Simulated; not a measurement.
# Cu4Nd4Zn2, r2SCAN: a self-consistent calculation at fixed positions

Program: an electronic-structure code (development build), plane waves with its own PAW datasets. The cell is a known structure type with other elements put in, at an estimated volume. It was generated, and needn't be a real material.

## Input

Lengths are in Å, energies in eV and positions fractional. Keys for the starting density, mixing and convergence are left out.

```yaml
crystal:
  lattice:
    - [7.708226, 0.0, 0.0]
    - [0.0, 7.708226, 0.0]
    - [0.0, 0.0, 3.803504]
  atoms:
    - { symbol: Cu, position: [0.3783, 0.8783, 0.0] }
    - { symbol: Cu, position: [0.1217, 0.3783, 0.0] }
    - { symbol: Cu, position: [0.6217, 0.1217, 0.0] }
    - { symbol: Cu, position: [0.8783, 0.6217, 0.0] }
    - { symbol: Nd, position: [0.17225, 0.67225, 0.5] }
    - { symbol: Nd, position: [0.32775, 0.17225, 0.5] }
    - { symbol: Nd, position: [0.82775, 0.32775, 0.5] }
    - { symbol: Nd, position: [0.67225, 0.82775, 0.5] }
    - { symbol: Zn, position: [0.0, 0.0, 0.0] }
    - { symbol: Zn, position: [0.5, 0.5, 0.0] }
kpoints:
  mp_grid: { grid: [3, 3, 5], shift: [0.0, 0.0, 0.0] }
magnetization:
  spin_polarized: false
scf:
  occupations: { method: fermi_dirac }
  lower_state_search: standard
hamiltonian:
  pseudopotentials: { kind: paw }
  xc: r2scan
basis:
  ecutwfc: 500
```

## Result

- Free energy: -62547.5296 eV per cell, -6254.7530 eV per atom (its zero depends on the PAW datasets)
- Energy extrapolated to zero smearing: -62546.8118 eV per cell
- Valence electrons: 156
- k-points at the start of the run: 23 (the crystal's symmetry wasn't imposed)
- Spin: not polarised

Electrons near each atom are the smooth valence density's integral over a sphere (radii in Å: Cu 1.40, Nd 1.40, Zn 1.40). The spheres may overlap, only waves up to 11 Å⁻¹ are summed, and the values aren't ionic charges.

| Atom | Electrons |
|---|---|
| Cu 1 | 18.55 |
| Cu 2 | 18.55 |
| Cu 3 | 18.55 |
| Cu 4 | 18.55 |
| Nd 5 | 11.46 |
| Nd 6 | 11.46 |
| Nd 7 | 11.46 |
| Nd 8 | 11.46 |
| Zn 9 | 11.08 |
| Zn 10 | 11.08 |

Long-wave Fourier components of the smooth valence density, as its integral over the cell times exp(-iG·r), in electrons:

| h k l | d, Å | Re | Im |
|---|---|---|---|
| 1 1 0 | 5.450 | -24.4 | 0.00 |
| 1 -1 0 | 5.450 | -24.4 | 0.00 |
| 0 2 0 | 3.854 | 2.84 | 0.00 |
| 2 0 0 | 3.854 | 2.84 | 0.00 |
| 0 0 1 | 3.804 | 49.5 | 0.00 |
| 1 2 0 | 3.447 | 20.5 | 0.00 |
| 1 -2 0 | 3.447 | -20.5 | 0.00 |
| 2 1 0 | 3.447 | -20.5 | 0.00 |
| 2 -1 0 | 3.447 | 20.5 | 0.00 |
| 1 1 1 | 3.119 | -7.57 | 0.00 |
| 1 1 -1 | 3.119 | -7.57 | 0.00 |
| 1 -1 1 | 3.119 | -7.57 | 0.00 |
| 1 -1 -1 | 3.119 | -7.57 | 0.00 |
| 2 2 0 | 2.725 | 23.2 | 0.00 |

This state isn't known to be the ground state.
